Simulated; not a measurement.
# O6PrTi2Ba, PBE: a self-consistent calculation at fixed positions

Program: an electronic-structure code (development build), plane waves with its own PAW datasets. The cell is a stack of two films. It was generated, and needn't be a real material.

## Input

Lengths are in Å, energies in eV and positions fractional. Keys for the starting density, mixing and convergence are left out.

```yaml
crystal:
  lattice:
    - [3.870812, -0.074531, -0.053124]
    - [0.074531, -4.059119, 0.059868]
    - [-0.117278, -0.132166, 8.842736]
  atoms:
    - { symbol: O, position: [0.527279, 0.126244, 0.344119] }
    - { symbol: O, position: [0.072843, 0.158953, 0.106434] }
    - { symbol: O, position: [0.057943, 0.615165, 0.344308] }
    - { symbol: Pr, position: [0.527396, 0.639146, 0.122772], spin: 2.0 }
    - { symbol: Ti, position: [0.035693, 0.14625, 0.342938], spin: 1.0 }
    - { symbol: Ba, position: [0.135797, 0.795071, 0.633668] }
    - { symbol: Ti, position: [0.646903, 0.320818, 0.855285], spin: 1.0 }
    - { symbol: O, position: [0.621762, 0.81702, 0.844471] }
    - { symbol: O, position: [0.142148, 0.290086, 0.864936] }
    - { symbol: O, position: [0.62144, 0.282407, 0.633934] }
kpoints:
  mp_grid: { grid: [5, 5, 2], shift: [0.5, 0.5, 0.0] }
magnetization:
  spin_polarized: true
scf:
  occupations: { method: cold, width: 0.108 }
hamiltonian:
  pseudopotentials: { kind: paw }
  xc: pbe
total_charge: -2
basis:
  ecutwfc: 420
```

## Result

- Free energy: -21274.6127 eV per cell, -2127.4613 eV per atom (its zero depends on the PAW datasets)
- Energy extrapolated to zero smearing: -21274.6127 eV per cell
- Valence electrons: 85
- k-points at the start of the run: 26
- Spin: collinear
- Total spin moment of the cell: about 2.9 μB

Electrons near each atom are the smooth valence density's integral over a sphere (radii in Å: O 0.95, Pr 1.40, Ti 1.40, Ba 1.40). The spheres may overlap, only waves up to 11 Å⁻¹ are summed, and the values aren't ionic charges. The spin moments are the program's own, from other spheres that don't overlap.

| Atom | Electrons | Spin moment, μB |
|---|---|---|
| O 1 | 5.76 | 0.02 |
| O 2 | 5.61 | -0.03 |
| O 3 | 5.74 | 0.01 |
| Pr 4 | 10.64 | 2.41 |
| Ti 5 | 11.91 | -0.37 |
| Ba 6 | 7.59 | -0.02 |
| Ti 7 | 11.97 | 0.45 |
| O 8 | 5.75 | -0.02 |
| O 9 | 5.76 | -0.02 |
| O 10 | 5.68 | 0.03 |

Long-wave Fourier components of the smooth valence density, as its integral over the cell times exp(-iG·r), in electrons:

| h k l | d, Å | Re | Im |
|---|---|---|---|
| 0 0 1 | 8.837 | 4.55 | -1.86 |
| 0 0 2 | 4.419 | -12.4 | 12.7 |
| 0 1 0 | 4.056 | 0.26 | -13.9 |
| 1 0 0 | 3.868 | -0.92 | 2.36 |
| 0 1 1 | 3.729 | -4.48 | -4.91 |
| 0 1 -1 | 3.644 | -7.51 | 3.82 |
| 1 0 -1 | 3.580 | -0.48 | 13.5 |
| 1 0 1 | 3.507 | -16.1 | -5.40 |
| 0 1 2 | 3.034 | 11.1 | 5.14 |
| 1 0 -2 | 2.951 | 3.09 | -6.21 |
| 0 0 3 | 2.946 | 1.91 | -0.45 |
| 0 1 -2 | 2.943 | -12.6 | -0.22 |
| 1 0 2 | 2.871 | -2.89 | 2.74 |
| 1 1 0 | 2.854 | 6.87 | -6.12 |

This state isn't known to be the ground state. An open f shell has many self-consistent states, and a run often ends in a higher one.
